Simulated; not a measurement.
# AsCd4P3, a composed functional: a self-consistent calculation at fixed positions

Program: an electronic-structure code (development build), plane waves with its own PAW datasets. The cell is a known structure type with other elements put in, at an estimated volume. It was generated, and needn't be a real material.

## Input

Lengths are in Å, energies in eV and positions fractional. Keys for the starting density, mixing and convergence are left out.

```yaml
crystal:
  lattice:
    - [4.279537, 0.0, 0.0]
    - [-2.139769, 3.706191, 0.0]
    - [-2.139769, 1.235397, 11.776884]
  atoms:
    - { symbol: As, position: [0.5, 0.5, 0.5] }
    - { symbol: Cd, position: [0.08647, 0.91353, 0.25941] }
    - { symbol: Cd, position: [0.91353, 0.08647, 0.74059] }
    - { symbol: Cd, position: [0.30242, 0.69758, 0.90726] }
    - { symbol: Cd, position: [0.69758, 0.30242, 0.09274] }
    - { symbol: P, position: [0.231, 0.769, 0.693] }
    - { symbol: P, position: [0.769, 0.231, 0.307] }
    - { symbol: P, position: [0.0, 0.0, 0.0] }
kpoints:
  mp_grid: { grid: [5, 5, 2], shift: [0.0, 0.0, 0.5] }
magnetization:
  spin_polarized: false
scf:
  occupations: { method: fermi_dirac }
  lower_state_search: "off"
hamiltonian:
  pseudopotentials: { kind: paw }
  xc: { exchange: slater, correlation: vwn5 }
basis:
  ecutwfc: 420
```

## Result

- Free energy: -39422.9189 eV per cell, -4927.8649 eV per atom (its zero depends on the PAW datasets)
- Energy extrapolated to zero smearing: -39422.8411 eV per cell
- Valence electrons: 110
- k-points at the start of the run: 15
- Spin: not polarised

Electrons near each atom are the smooth valence density's integral over a sphere (radii in Å: As 1.40, Cd 1.40, P 1.39). The spheres may overlap, only waves up to 11 Å⁻¹ are summed, and the values aren't ionic charges.

| Atom | Electrons |
|---|---|
| As 1 | 13.41 |
| Cd 2 | 18.85 |
| Cd 3 | 18.85 |
| Cd 4 | 18.83 |
| Cd 5 | 18.83 |
| P 6 | 4.41 |
| P 7 | 4.41 |
| P 8 | 4.44 |

Long-wave Fourier components of the smooth valence density, as its integral over the cell times exp(-iG·r), in electrons:

| h k l | d, Å | Re | Im |
|---|---|---|---|
| 0 0 1 | 11.777 | 16.9 | 0.00 |
| 0 0 2 | 5.888 | -10.0 | 0.00 |
| 0 0 3 | 3.926 | -3.95 | 0.00 |
| 1 0 0 | 3.686 | 8.13 | 0.00 |
| 1 -1 -1 | 3.686 | 8.13 | 0.00 |
| 0 1 0 | 3.686 | 8.13 | 0.00 |
| 1 0 -1 | 3.627 | -1.01 | 0.00 |
| 1 -1 0 | 3.627 | -1.00 | 0.00 |
| 0 1 1 | 3.627 | -1.01 | 0.00 |
| 1 0 1 | 3.417 | 7.88 | 0.00 |
| 1 -1 -2 | 3.417 | 7.87 | 0.00 |
| 0 1 -1 | 3.417 | 7.88 | 0.00 |
| 1 0 -2 | 3.282 | -60.2 | 0.00 |
| 0 1 2 | 3.282 | -60.2 | 0.00 |

This state isn't known to be the ground state.
